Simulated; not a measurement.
# Rb2Al2P8, a composed functional: a self-consistent calculation at fixed positions

Program: an electronic-structure code (development build), plane waves with its own PAW datasets. The cell is a slab in vacuum. It was generated, and needn't be a real material.

## Input

Lengths are in Å, energies in eV and positions fractional. Keys for the starting density, mixing and convergence are left out.

```yaml
crystal:
  lattice:
    - [6.747437, 0.0, 0.0]
    - [0.002638, 3.942736, 0.0]
    - [0.0, 0.0, 20.683787]
  atoms:
    - { symbol: Rb, position: [0.460656, 0.520684, 0.041537] }
    - { symbol: Rb, position: [0.486049, 0.477717, 0.24294] }
    - { symbol: Al, position: [0.995027, 0.975465, 0.15137] }
    - { symbol: Al, position: [0.002658, 0.01358, 0.332553] }
    - { symbol: P, position: [0.990394, 0.494635, 0.146127] }
    - { symbol: P, position: [0.011156, 0.514384, 0.339421] }
    - { symbol: P, position: [0.00953, 0.940309, 0.044529] }
    - { symbol: P, position: [0.994472, 0.007063, 0.239696] }
    - { symbol: P, position: [0.274701, 0.986352, 0.147941] }
    - { symbol: P, position: [0.285129, 0.992906, 0.333475] }
    - { symbol: P, position: [0.698545, 0.999771, 0.14869] }
    - { symbol: P, position: [0.720077, 5.8e-05, 0.332883] }
kpoints:
  mp_grid: { grid: [3, 5, 1], shift: [0.0, 0.5, 0.0] }
magnetization:
  spin_polarized: false
scf:
  occupations: { method: cold, width: 0.121 }
  lower_state_search: "off"
hamiltonian:
  pseudopotentials: { kind: paw }
  xc:
    exchange: { pbe: { weight: 1.0, kappa: 0.501, mu: 0.1848 } }
    correlation: lyp
basis:
  ecutwfc: 420
```

## Result

- Free energy: -13504.2417 eV per cell, -1125.3535 eV per atom (its zero depends on the PAW datasets)
- Energy extrapolated to zero smearing: -13504.2392 eV per cell
- Valence electrons: 64
- k-points at the start of the run: 8
- Spin: not polarised

Electrons near each atom are the smooth valence density's integral over a sphere (radii in Å: Rb 1.40, Al 1.40, P 1.39). The spheres may overlap, only waves up to 11 Å⁻¹ are summed, and the values aren't ionic charges.

| Atom | Electrons |
|---|---|
| Rb 1 | 7.47 |
| Rb 2 | 7.58 |
| Al 3 | 5.34 |
| Al 4 | 4.95 |
| P 5 | 4.90 |
| P 6 | 4.86 |
| P 7 | 4.24 |
| P 8 | 5.12 |
| P 9 | 4.71 |
| P 10 | 4.59 |
| P 11 | 4.56 |
| P 12 | 4.56 |

Long-wave Fourier components of the smooth valence density, as its integral over the cell times exp(-iG·r), in electrons:

| h k l | d, Å | Re | Im |
|---|---|---|---|
| 0 0 1 | 20.684 | 15.4 | -46.6 |
| 0 0 2 | 10.342 | -14.4 | -9.33 |
| 0 0 3 | 6.895 | 7.04 | -2.39 |
| 1 0 0 | 6.747 | 2.68 | -2.72 |
| 1 0 1 | 6.415 | -3.82 | -4.90 |
| 1 0 -1 | 6.415 | -1.58 | 1.41 |
| 1 0 2 | 5.651 | -2.89 | 0.33 |
| 1 0 -2 | 5.651 | -1.66 | -2.71 |
| 0 0 4 | 5.171 | -2.24 | -10.5 |
| 1 0 3 | 4.822 | -2.22 | -4.19 |
| 1 0 -3 | 4.822 | -0.50 | 1.03 |
| 0 0 5 | 4.137 | -1.17 | 2.32 |
| 1 0 4 | 4.104 | -10.0 | -0.04 |
| 1 0 -4 | 4.104 | -7.00 | -2.17 |

This state isn't known to be the ground state.
